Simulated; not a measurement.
# O2NaMn, a composed functional: a self-consistent calculation at fixed positions

Program: an electronic-structure code (development build), plane waves with its own PAW datasets. The cell is strained, with displaced atoms. It was generated, and needn't be a real material.

## Input

Lengths are in Å, energies in eV and positions fractional. Keys for the starting density, mixing and convergence are left out.

```yaml
crystal:
  lattice:
    - [-0.001274, 2.864269, -0.006504]
    - [2.796201, -1.433389, -0.020205]
    - [-0.522163, 1.444475, -5.291365]
  atoms:
    - { symbol: O, position: [0.291246, 0.751738, 0.207587] }
    - { symbol: O, position: [0.720431, 0.243588, 0.793045] }
    - { symbol: Na, position: [0.489839, 0.495329, 0.495889] }
    - { symbol: Mn, position: [0.999226, 0.001641, 0.004682], spin: 4.5 }
kpoints:
  mp_grid: { grid: [7, 6, 4], shift: [0, 0, 0] }
magnetization:
  spin_polarized: true
scf:
  occupations: { method: fermi_dirac }
hamiltonian:
  pseudopotentials: { kind: paw }
  xc: { exchange: pbesol, correlation: pbesol, exx: { coeff: 0.083 } }
basis:
  ecutwfc: 420
```

## Result

- Free energy: -6473.0466 eV per cell, -1618.2616 eV per atom (its zero depends on the PAW datasets)
- Energy extrapolated to zero smearing: -6473.0465 eV per cell
- Valence electrons: 36
- k-points at the start of the run: 86
- Spin: collinear
- Total spin moment of the cell: about 4.0 μB

Electrons near each atom are the smooth valence density's integral over a sphere (radii in Å: O 0.95, Na 1.40, Mn 1.40). The spheres may overlap, only waves up to 11 Å⁻¹ are summed, and the values aren't ionic charges. The spin moments are the program's own, from other spheres that don't overlap.

| Atom | Electrons | Spin moment, μB |
|---|---|---|
| O 1 | 5.71 | 0.09 |
| O 2 | 5.68 | 0.08 |
| Na 3 | 8.61 | 0.00 |
| Mn 4 | 14.89 | 3.23 |

Long-wave Fourier components of the smooth valence density, as the integral over the cell of the density times exp(-iG·r), in electrons:

| h k l | d, Å | Re | Im |
|---|---|---|---|
| 0 0 1 | 5.292 | 7.94 | -0.58 |
| 0 1 0 | 2.784 | 3.52 | -0.28 |
| 0 0 2 | 2.646 | 8.65 | -0.20 |
| 0 1 -1 | 2.561 | 7.80 | 0.07 |
| 1 -1 1 | 2.503 | 2.41 | -0.47 |
| 1 0 0 | 2.497 | 1.23 | -0.29 |
| 1 0 1 | 2.455 | 7.34 | 0.63 |
| 1 -1 0 | 2.452 | 7.51 | 0.74 |
| 0 1 1 | 2.378 | 21.9 | 0.07 |
| 1 -1 2 | 2.111 | 19.6 | -0.21 |
| 1 0 -1 | 2.102 | 19.1 | 0.28 |
| 1 0 2 | 2.030 | 0.37 | -0.95 |
| 1 -1 -1 | 2.022 | -0.52 | 0.42 |
| 0 1 -2 | 2.010 | -1.00 | 0.42 |

This state isn't known to be the ground state.
